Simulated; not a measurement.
# N2C3SiH8, r2SCAN: a self-consistent calculation at fixed positions

Program: an electronic-structure code (development build), plane waves with its own PAW datasets. The system is an isolated atom, molecule or cluster in a periodic box.

## Input

Lengths are in Å, energies in eV and positions fractional. Keys for the starting density, mixing and convergence are left out.

```yaml
crystal:
  lattice:
    - [14.457181, 0.0, 0.0]
    - [0.0, 14.217362, 0.0]
    - [0.0, 0.0, 13.577248]
  atoms:
    - { symbol: "N", position: [0.564412217, 0.4611844, 0.433647706] }
    - { symbol: C, position: [0.615133371, 0.543348502, 0.410211339] }
    - { symbol: C, position: [0.571129062, 0.629018654, 0.469790748] }
    - { symbol: "N", position: [0.500978033, 0.587907508, 0.523849518] }
    - { symbol: C, position: [0.494286148, 0.49469665, 0.504119608] }
    - { symbol: Si, position: [0.40408335, 0.409268116, 0.559924203] }
    - { symbol: H, position: [0.606541565, 0.424187079, 0.470456649] }
    - { symbol: H, position: [0.608214308, 0.56041837, 0.33407529] }
    - { symbol: H, position: [0.686258117, 0.539594129, 0.427163485] }
    - { symbol: H, position: [0.54080267, 0.680965919, 0.427978025] }
    - { symbol: H, position: [0.615485604, 0.648957054, 0.519421988] }
    - { symbol: H, position: [0.424838976, 0.319034081, 0.538366736] }
    - { symbol: H, position: [0.403491267, 0.418660386, 0.66592471] }
    - { symbol: H, position: [0.313741883, 0.434283425, 0.519248758] }
kpoints:
  mp_grid: { grid: [1, 1, 1], shift: [0.0, 0.0, 0.0] }
magnetization:
  spin_polarized: false
scf:
  occupations: { method: gaussian, width: 0.1646 }
  lower_state_search: "off"
hamiltonian:
  pseudopotentials: { kind: paw }
  xc: r2scan
basis:
  ecutwfc: 500
```

## Result

- Free energy: -2289.4918 eV per cell, -163.5351 eV per atom (its zero depends on the PAW datasets)
- Energy extrapolated to zero smearing: -2289.4918 eV per cell
- Valence electrons: 34
- k-points at the start of the run: 1
- Spin: not polarised

Electrons near each atom are the smooth valence density's integral over a sphere (radii in Å: N 1.02, C 1.06, Si 1.40, H 0.66). The spheres may overlap, only waves up to 11 Å⁻¹ are summed, and the values aren't ionic charges.

| Atom | Electrons |
|---|---|
| N 1 | 5.62 |
| C 2 | 4.86 |
| C 3 | 5.05 |
| N 4 | 5.40 |
| C 5 | 4.53 |
| Si 6 | 4.24 |
| H 7 | 1.12 |
| H 8 | 0.93 |
| H 9 | 0.94 |
| H 10 | 0.96 |
| H 11 | 1.05 |
| H 12 | 0.82 |
| H 13 | 0.75 |
| H 14 | 0.74 |

Long-wave Fourier components of the smooth valence density, as its integral over the cell times exp(-iG·r), in electrons:

| h k l | d, Å | Re | Im |
|---|---|---|---|
| 1 0 0 | 14.457 | -28.6 | 4.94 |
| 0 1 0 | 14.217 | -28.4 | 3.24 |
| 0 0 1 | 13.577 | -30.4 | -3.14 |
| 1 1 0 | 10.137 | 19.4 | -7.63 |
| 1 -1 0 | 10.137 | 28.2 | -1.26 |
| 1 0 1 | 9.897 | 30.6 | -1.93 |
| 1 0 -1 | 9.897 | 20.8 | -6.69 |
| 0 1 1 | 9.819 | 27.3 | -0.18 |
| 0 1 -1 | 9.819 | 23.2 | -6.28 |
| 1 1 1 | 8.123 | -23.3 | 4.64 |
| 1 1 -1 | 8.123 | -11.7 | 9.38 |
| 1 -1 1 | 8.123 | -27.9 | -1.56 |
| 1 -1 -1 | 8.123 | -22.3 | 2.86 |
| 2 0 0 | 7.229 | 16.4 | -8.03 |

This state isn't known to be the ground state.
